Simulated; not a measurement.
# BGaNi2, r2SCAN with spin-orbit coupling: a self-consistent calculation at fixed positions

Program: an electronic-structure code (development build), plane waves with its own PAW datasets. The cell is a known structure type with other elements put in, then strained and with its atoms displaced. It was generated, and needn't be a real material.

## Input

Lengths are in Å, energies in eV and positions fractional. Keys for the starting density, mixing and convergence are left out.

```yaml
crystal:
  lattice:
    - [-0.0468, 2.823042, 2.849688]
    - [2.741959, 0.049454, 2.753435]
    - [2.792736, 2.777565, -0.001323]
  atoms:
    - { symbol: B, position: [0.483215, 0.475637, 0.515434] }
    - { symbol: Ga, position: [0.00735, 0.00237, 0.010305] }
    - { symbol: Ni, position: [0.262391, 0.230386, 0.262114], spin: 2, spin_axis: [0.70903, 0.70518, -0.00034] }
    - { symbol: Ni, position: [0.750413, 0.755596, 0.764149], spin: 2, spin_axis: [0.70903, 0.70518, -0.00034] }
kpoints:
  mp_grid: { grid: [6, 6, 6], shift: [0.5, 0.0, 0.5] }
magnetization:
  noncollinear: true
  spin_orbit: true
scf:
  occupations: { method: fermi_dirac, width: 0.0717 }
hamiltonian:
  pseudopotentials: { kind: paw_fr }
  xc: r2scan
basis:
  ecutwfc: 500
```

## Result

- Free energy: -15631.2853 eV per cell, -3907.8213 eV per atom (its zero depends on the PAW datasets)
- Energy extrapolated to zero smearing: -15631.2667 eV per cell
- Valence electrons: 52
- k-points at the start of the run: 216
- Spin: spinor wavefunctions, with every site's spin moment under 0.01 μB

Electrons near each atom are the smooth valence density's integral over a sphere (radii in Å: B 1.15, Ga 1.40, Ni 1.38). The spheres may overlap, only waves up to 11 Å⁻¹ are summed, and the values aren't ionic charges.

| Atom | Electrons |
|---|---|
| B 1 | 2.45 |
| Ga 2 | 12.49 |
| Ni 3 | 17.89 |
| Ni 4 | 17.89 |

Long-wave Fourier components of the smooth valence density, as its integral over the cell times exp(-iG·r), in electrons:

| h k l | d, Å | Re | Im |
|---|---|---|---|
| 1 0 0 | 3.293 | 6.97 | -0.55 |
| 0 0 1 | 3.222 | 8.16 | -0.48 |
| 1 1 1 | 3.221 | 6.58 | -1.31 |
| 0 1 0 | 3.145 | 10.2 | -0.26 |
| 1 1 0 | 2.800 | -16.6 | -0.32 |
| 0 1 1 | 2.789 | -16.4 | 0.39 |
| 1 0 1 | 2.774 | -16.3 | 2.27 |
| 1 0 -1 | 2.011 | 28.4 | 1.10 |
| 2 1 1 | 2.005 | 28.1 | -3.57 |
| 1 1 2 | 1.969 | 27.4 | -4.58 |
| 1 -1 0 | 1.965 | 27.6 | -1.96 |
| 1 2 1 | 1.942 | 27.2 | -1.55 |
| 0 1 -1 | 1.938 | 27.2 | 2.98 |
| 2 1 0 | 1.719 | 5.87 | -0.73 |

This state isn't known to be the ground state.
